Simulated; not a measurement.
# RuSiCu2S4, PBE with spin-orbit coupling: a self-consistent calculation at fixed positions

Program: an electronic-structure code (development build), plane waves with its own PAW datasets. The cell is a known structure type with other elements put in, then strained and with its atoms displaced. It was generated, and needn't be a real material.

## Input

Lengths are in Å, energies in eV and positions fractional. Keys for the starting density, mixing and convergence are left out.

```yaml
crystal:
  lattice:
    - [-0.038459, 5.04043, 0.049454]
    - [5.354862, -0.038459, -0.054381]
    - [2.711483, 2.452531, -5.189016]
  atoms:
    - { symbol: Ru, position: [0.051287, 0.988216, 0.982433], spin: 2, spin_axis: [0.42716, 0.38637, -0.81747] }
    - { symbol: Si, position: [0.523913, 0.478442, 0.019208] }
    - { symbol: Cu, position: [0.735966, 0.248887, 0.504859], spin: -1, spin_axis: [0.42716, 0.38637, -0.81747] }
    - { symbol: Cu, position: [0.24551, 0.764081, 0.462234], spin: 1, spin_axis: [0.42716, 0.38637, -0.81747] }
    - { symbol: S, position: [0.404441, 0.394277, 0.75296] }
    - { symbol: S, position: [0.616061, 0.149076, 0.225516] }
    - { symbol: S, position: [0.860785, 0.857931, 0.746151] }
    - { symbol: S, position: [0.139, 0.597049, 0.2524] }
kpoints:
  mp_grid: { grid: [4, 4, 4], shift: [0.5, 0.0, 0.0] }
magnetization:
  noncollinear: true
  spin_orbit: true
scf:
  occupations: { method: fermi_dirac }
hamiltonian:
  pseudopotentials: { kind: paw_fr }
  xc: pbe
basis:
  ecutwfc: 420
```

## Result

- Free energy: -23376.1624 eV per cell, -2922.0203 eV per atom (its zero depends on the PAW datasets)
- Energy extrapolated to zero smearing: -23376.0756 eV per cell
- Valence electrons: 82
- k-points at the start of the run: 64
- Spin: spinor wavefunctions
- Total spin moment of the cell: about (0.4, 0.2, -0.1) μB

Electrons near each atom are the smooth valence density's integral over a sphere (radii in Å: Ru 1.40, Si 1.40, Cu 1.40, S 1.32). The spheres may overlap, only waves up to 11 Å⁻¹ are summed, and the values aren't ionic charges. The spin moments are the program's own, under a smooth weight round each atom that overlaps its neighbours', so an atom can show some of a neighbour's spin and they needn't add up to the total.

| Atom | Electrons | Spin moment (x, y, z), μB |
|---|---|---|
| Ru 1 | 15.22 | 0.25, 0.11, -0.05 |
| Si 2 | 4.31 | 0.01, 0.01, 0.00 |
| Cu 3 | 18.87 | 0.01, 0.01, 0.00 |
| Cu 4 | 18.88 | 0.01, 0.01, 0.00 |
| S 5 | 5.60 | 0.02, 0.01, 0.00 |
| S 6 | 5.77 | 0.01, 0.01, 0.00 |
| S 7 | 5.59 | 0.01, 0.01, 0.00 |
| S 8 | 5.75 | 0.02, 0.01, 0.00 |

Long-wave Fourier components of the smooth valence density, as its integral over the cell times exp(-iG·r), in electrons:

| h k l | d, Å | Re | Im |
|---|---|---|---|
| 0 0 1 | 5.185 | -17.5 | -2.27 |
| 0 1 1 | 4.797 | 11.9 | 2.13 |
| 0 1 0 | 4.718 | 10.5 | 0.27 |
| 1 0 0 | 4.567 | 7.59 | -3.32 |
| 1 0 1 | 4.499 | 4.85 | -2.65 |
| 1 -1 0 | 3.696 | -19.3 | -8.12 |
| 1 1 1 | 3.643 | -18.2 | -4.74 |
| 1 -1 -1 | 3.050 | 37.9 | -15.7 |
| 1 1 2 | 2.981 | 38.7 | -4.20 |
| 1 1 0 | 2.981 | 39.5 | 8.32 |
| 1 -1 1 | 2.971 | 38.1 | 12.6 |
| 0 1 2 | 2.931 | 2.37 | 1.24 |
| 0 1 -1 | 2.878 | 4.55 | -0.42 |
| 1 0 -1 | 2.876 | 12.5 | -3.67 |

This state isn't known to be the ground state.
